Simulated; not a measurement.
# Tb2Sn2Cl2, HSE06: a self-consistent calculation at fixed positions

Program: an electronic-structure code (development build), plane waves with its own PAW datasets. The cell is a known structure type with other elements put in, at an estimated volume. It was generated, and needn't be a real material.

## Input

Lengths are in Å, energies in eV and positions fractional. Keys for the starting density, mixing and convergence are left out.

```yaml
crystal:
  lattice:
    - [4.40522723, 0.0, 0.0]
    - [0.0, 4.40522723, 0.0]
    - [0.0, 0.0, 7.40548033]
  atoms:
    - { symbol: Tb, position: [0.0, 0.5, 0.18], spin: 6.0 }
    - { symbol: Tb, position: [0.5, 0.0, 0.82], spin: -6.0 }
    - { symbol: Sn, position: [0.0, 0.0, 0.0] }
    - { symbol: Sn, position: [0.5, 0.5, 0.0] }
    - { symbol: Cl, position: [0.0, 0.5, 0.64] }
    - { symbol: Cl, position: [0.5, 0.0, 0.36] }
kpoints:
  mp_grid: { grid: [4, 4, 3], shift: [0, 0, 0] }
magnetization:
  spin_polarized: true
scf:
  occupations: { method: fermi_dirac, width: 0.0271 }
hamiltonian:
  pseudopotentials: { kind: paw }
  xc: hse06
basis:
  ecutwfc: 420
```

## Result

- Free energy: -34106.1771 eV per cell, -5684.3628 eV per atom (its zero depends on the PAW datasets)
- Energy extrapolated to zero smearing: -34106.1762 eV per cell
- Valence electrons: 80
- k-points at the start of the run: 12
- Spin: collinear
- Total spin moment of the cell: about 0.0 μB

Electrons near each atom are the smooth valence density's integral over a sphere (radii in Å: Tb 1.40, Sn 1.40, Cl 1.28). The spheres may overlap, only waves up to 11 Å⁻¹ are summed, and the values aren't ionic charges. The spin moments are the program's own, from other spheres that don't overlap.

| Atom | Electrons | Spin moment, μB |
|---|---|---|
| Tb 1 | 17.16 | 6.05 |
| Tb 2 | 17.16 | -6.05 |
| Sn 3 | 12.95 | -0.02 |
| Sn 4 | 12.95 | 0.02 |
| Cl 5 | 6.19 | -0.01 |
| Cl 6 | 6.19 | 0.01 |

Long-wave Fourier components of the smooth valence density, as its integral over the cell times exp(-iG·r), in electrons:

| h k l | d, Å | Re | Im |
|---|---|---|---|
| 0 0 1 | 7.405 | 31.8 | 0.00 |
| 0 1 1 | 3.786 | 0.00 | 17.0 |
| 0 1 -1 | 3.786 | 0.00 | -17.0 |
| 1 0 1 | 3.786 | 0.00 | -17.1 |
| 1 0 -1 | 3.786 | 0.00 | 17.1 |
| 0 0 2 | 3.703 | 0.97 | 0.00 |
| 1 1 0 | 3.115 | -14.1 | 0.00 |
| 1 -1 0 | 3.115 | -14.1 | 0.00 |
| 1 1 1 | 2.871 | 10.4 | 0.00 |
| 1 1 -1 | 2.871 | 10.4 | 0.00 |
| 1 -1 1 | 2.871 | 10.4 | 0.00 |
| 1 -1 -1 | 2.871 | 10.4 | 0.00 |
| 0 1 2 | 2.834 | 0.00 | 23.5 |
| 0 1 -2 | 2.834 | 0.00 | -23.5 |

This state isn't known to be the ground state. A hybrid can settle in a wrong state on a partly filled d or f shell, so these values are doubtful.
